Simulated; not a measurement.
# KCrF6Cs2, r2SCAN +U: a self-consistent calculation at fixed positions

Program: an electronic-structure code (development build), plane waves with its own PAW datasets. The cell is a slab in vacuum. It was generated, and needn't be a real material.

## Input

Lengths are in Å, energies in eV and positions fractional. Keys for the starting density, mixing and convergence are left out.

```yaml
crystal:
  lattice:
    - [6.316617, 0.0, 0.0]
    - [-0.08454, -9.022341, 0.0]
    - [0.0, 0.0, 18.92295547]
  atoms:
    - { symbol: K, position: [0.407905, 0.894942, 0.55081013] }
    - { symbol: Cr, position: [0.419094, 0.395907, 0.54777304] }
    - { symbol: F, position: [0.616439, 0.391342, 0.47837816] }
    - { symbol: F, position: [0.113047, 0.891548, 0.44918988] }
    - { symbol: F, position: [0.672746, 0.896707, 0.45209024] }
    - { symbol: F, position: [0.187485, 0.399911, 0.47837662] }
    - { symbol: F, position: [0.416575, 0.610561, 0.54544502] }
    - { symbol: F, position: [0.408788, 0.178982, 0.54896718] }
    - { symbol: Cs, position: [0.900309, 0.64381, 0.54409332] }
    - { symbol: Cs, position: [0.915957, 0.13483, 0.54560568] }
kpoints:
  mp_grid: { grid: [3, 2, 1], shift: [0.5, 0.5, 0.0] }
magnetization:
  spin_polarized: true
scf:
  occupations: { method: fermi_dirac }
hamiltonian:
  pseudopotentials: { kind: paw }
  xc: r2scan
  hubbard:
    projectors: all-electron-ortho-atomic
    sites: [{ species: Cr, l: d, u_eff: 6.86 }]
efield:
  axis: 3
  dipole_correction: true
basis:
  ecutwfc: 500
```

## Result

- Free energy: -21157.4685 eV per cell, -2115.7469 eV per atom (its zero depends on the PAW datasets)
- Energy extrapolated to zero smearing: -21157.4070 eV per cell
- Valence electrons: 83
- k-points at the start of the run: 3
- Spin: collinear
- Total spin moment of the cell: about 4.3 μB

Electrons near each atom are the smooth valence density's integral over a sphere (radii in Å: K 1.40, Cr 1.40, F 0.96, Cs 1.40). The spheres may overlap, only waves up to 11 Å⁻¹ are summed, and the values aren't ionic charges. The spin moments are the program's own, from other spheres that don't overlap.

| Atom | Electrons | Spin moment, μB |
|---|---|---|
| K 1 | 7.86 | 0.00 |
| Cr 2 | 13.72 | 2.73 |
| F 3 | 6.74 | -0.06 |
| F 4 | 6.54 | 0.34 |
| F 5 | 6.56 | 0.32 |
| F 6 | 6.68 | -0.09 |
| F 7 | 6.74 | -0.01 |
| F 8 | 6.74 | -0.01 |
| Cs 9 | 6.66 | 0.00 |
| Cs 10 | 6.66 | 0.00 |

Eigenvalues of the Hubbard occupation matrices (spin up; spin down):

- Cr 2 3d: 0.18 0.80 0.98 0.98 0.99; 0.04 0.04 0.05 0.08 0.12

Long-wave Fourier components of the smooth valence density, as its integral over the cell times exp(-iG·r), in electrons:

| h k l | d, Å | Re | Im |
|---|---|---|---|
| 0 0 1 | 18.923 | -78.8 | 9.04 |
| 0 0 2 | 9.461 | 67.0 | -16.2 |
| 0 1 0 | 9.022 | -5.96 | -4.35 |
| 0 1 1 | 8.144 | 9.08 | 1.04 |
| 0 1 -1 | 8.144 | 3.24 | 7.84 |
| 0 1 2 | 6.529 | -12.1 | 1.59 |
| 0 1 -2 | 6.529 | -1.39 | -11.0 |
| 1 0 0 | 6.316 | -18.1 | -10.1 |
| 0 0 3 | 6.308 | -50.0 | 20.1 |
| 1 0 1 | 5.991 | 20.5 | 3.87 |
| 1 0 -1 | 5.991 | 14.0 | 15.5 |
| 1 0 2 | 5.253 | -21.2 | 2.57 |
| 1 0 -2 | 5.253 | -8.85 | -19.3 |
| 1 -1 0 | 5.197 | 13.4 | -1.69 |

This state isn't known to be the ground state.
